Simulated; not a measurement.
# Cl8N8Zr8Os, a composed functional: a self-consistent calculation at fixed positions

Program: an electronic-structure code (development build), plane waves with its own PAW datasets. The cell is a crystal's, with a point defect. It was generated, and needn't be a real material.

## Input

Lengths are in Å, energies in eV and positions fractional. Keys for the starting density, mixing and convergence are left out.

```yaml
crystal:
  lattice:
    - [3.633988, 6.486934, 0.084704]
    - [-3.746732, 6.552027, 0.010961]
    - [1.930155, 1.140989, 9.446225]
  atoms:
    - { symbol: Cl, position: [0.116232, 0.195269, 0.150689], spin: 0.0 }
    - { symbol: Cl, position: [0.103998, 0.708088, 0.149831], spin: 0.0 }
    - { symbol: Cl, position: [0.590424, 0.217409, 0.163612], spin: 0.0 }
    - { symbol: Cl, position: [0.621979, 0.680551, 0.165013], spin: 0.0 }
    - { symbol: Cl, position: [0.381126, 0.321436, 0.844115], spin: 0.0 }
    - { symbol: Cl, position: [0.381963, 0.81117, 0.84452], spin: 0.0 }
    - { symbol: Cl, position: [0.899023, 0.285471, 0.829461], spin: 0.0 }
    - { symbol: Cl, position: [0.902777, 0.806218, 0.841567], spin: 0.0 }
    - { symbol: "N", position: [0.313212, 0.093962, 0.614883], spin: 0.0 }
    - { symbol: "N", position: [0.297739, 0.599279, 0.613908], spin: 0.0 }
    - { symbol: "N", position: [0.805037, 0.097414, 0.616351], spin: 0.0 }
    - { symbol: "N", position: [0.78957, 0.598094, 0.606941], spin: 0.0 }
    - { symbol: "N", position: [0.216632, 0.399094, 0.385636], spin: 0.0 }
    - { symbol: "N", position: [0.210569, 0.896063, 0.396212], spin: 0.0 }
    - { symbol: "N", position: [0.685658, 0.396378, 0.397864], spin: 0.0 }
    - { symbol: "N", position: [0.692381, 0.902135, 0.388044], spin: 0.0 }
    - { symbol: Zr, position: [0.380515, 0.069189, 0.361866], spin: 0.0 }
    - { symbol: Zr, position: [0.375345, 0.554916, 0.360429], spin: 0.0 }
    - { symbol: Zr, position: [0.889606, 0.052035, 0.3549], spin: 0.0 }
    - { symbol: Zr, position: [0.872222, 0.578379, 0.361479], spin: 0.0 }
    - { symbol: Zr, position: [0.125479, 0.441095, 0.651612], spin: 0.0 }
    - { symbol: Zr, position: [0.129156, 0.929131, 0.632942], spin: 0.0 }
    - { symbol: Zr, position: [0.618909, 0.449615, 0.629168], spin: 0.0 }
    - { symbol: Zr, position: [0.630252, 0.940447, 0.641757], spin: 0.0 }
    - { symbol: Os, position: [0.001909, 0.55034, 0.990903], spin: 2.0 }
kpoints:
  mp_grid: { grid: [3, 3, 2], shift: [0.5, 0.5, 0.5] }
magnetization:
  spin_polarized: true
scf:
  occupations: { method: fermi_dirac }
hamiltonian:
  pseudopotentials: { kind: paw }
  xc:
    exchange: { pbe: { weight: 1.0, kappa: 0.458, mu: 0.2259 } }
    correlation: lda
basis:
  ecutwfc: 420
```

## Result

- Free energy: -57145.1177 eV per cell, -2285.8047 eV per atom (its zero depends on the PAW datasets)
- Energy extrapolated to zero smearing: -57145.0182 eV per cell
- Valence electrons: 208
- k-points at the start of the run: 9
- Spin: collinear

Electrons near each atom are the smooth valence density's integral over a sphere (radii in Å: Cl 1.28, N 1.02, Zr 1.40, Os 1.40). The spheres may overlap, only waves up to 11 Å⁻¹ are summed, and the values aren't ionic charges. The spin moments are the program's own, from other spheres that don't overlap.

| Atom | Electrons | Spin moment, μB |
|---|---|---|
| Cl 1 | 6.20 | 0.01 |
| Cl 2 | 6.31 | 0.03 |
| Cl 3 | 6.25 | 0.00 |
| Cl 4 | 6.26 | 0.01 |
| Cl 5 | 6.27 | 0.00 |
| Cl 6 | 6.22 | 0.00 |
| Cl 7 | 6.24 | 0.03 |
| Cl 8 | 6.37 | 0.01 |
| N 9 | 4.94 | 0.00 |
| N 10 | 5.05 | 0.00 |
| N 11 | 4.96 | 0.00 |
| N 12 | 4.98 | 0.00 |
| N 13 | 5.01 | 0.00 |
| N 14 | 4.98 | 0.00 |
| N 15 | 4.98 | 0.00 |
| N 16 | 5.03 | 0.00 |
| Zr 17 | 10.16 | 0.00 |
| Zr 18 | 10.26 | 0.01 |
| Zr 19 | 9.98 | 0.01 |
| Zr 20 | 10.04 | 0.01 |
| Zr 21 | 10.00 | 0.01 |
| Zr 22 | 10.18 | 0.01 |
| Zr 23 | 10.25 | 0.00 |
| Zr 24 | 10.12 | 0.00 |
| Os 25 | 14.65 | 0.42 |

Long-wave Fourier components of the smooth valence density, as the integral over the cell of the density times exp(-iG·r), in electrons:

| h k l | d, Å | Re | Im |
|---|---|---|---|
| 0 0 1 | 9.418 | -42.2 | 1.34 |
| 1 1 0 | 6.464 | -11.6 | 7.40 |
| 0 1 0 | 6.421 | -13.7 | 5.88 |
| 1 0 0 | 6.184 | 12.6 | -2.39 |
| 1 0 1 | 5.864 | 17.3 | 1.09 |
| 1 1 1 | 5.684 | -12.6 | 4.00 |
| 0 1 -1 | 5.640 | -12.0 | 3.18 |
| 1 1 -1 | 5.034 | -13.3 | 4.08 |
| 0 1 1 | 5.024 | -12.7 | 2.24 |
| 0 0 2 | 4.709 | -10.6 | 1.04 |
| 1 0 -1 | 4.674 | 13.9 | -4.02 |
| 1 0 2 | 4.281 | 11.7 | 0.69 |
| 1 1 2 | 4.064 | -11.3 | -0.26 |
| 0 1 -2 | 4.043 | -10.3 | 5.12 |

This state isn't known to be the ground state.
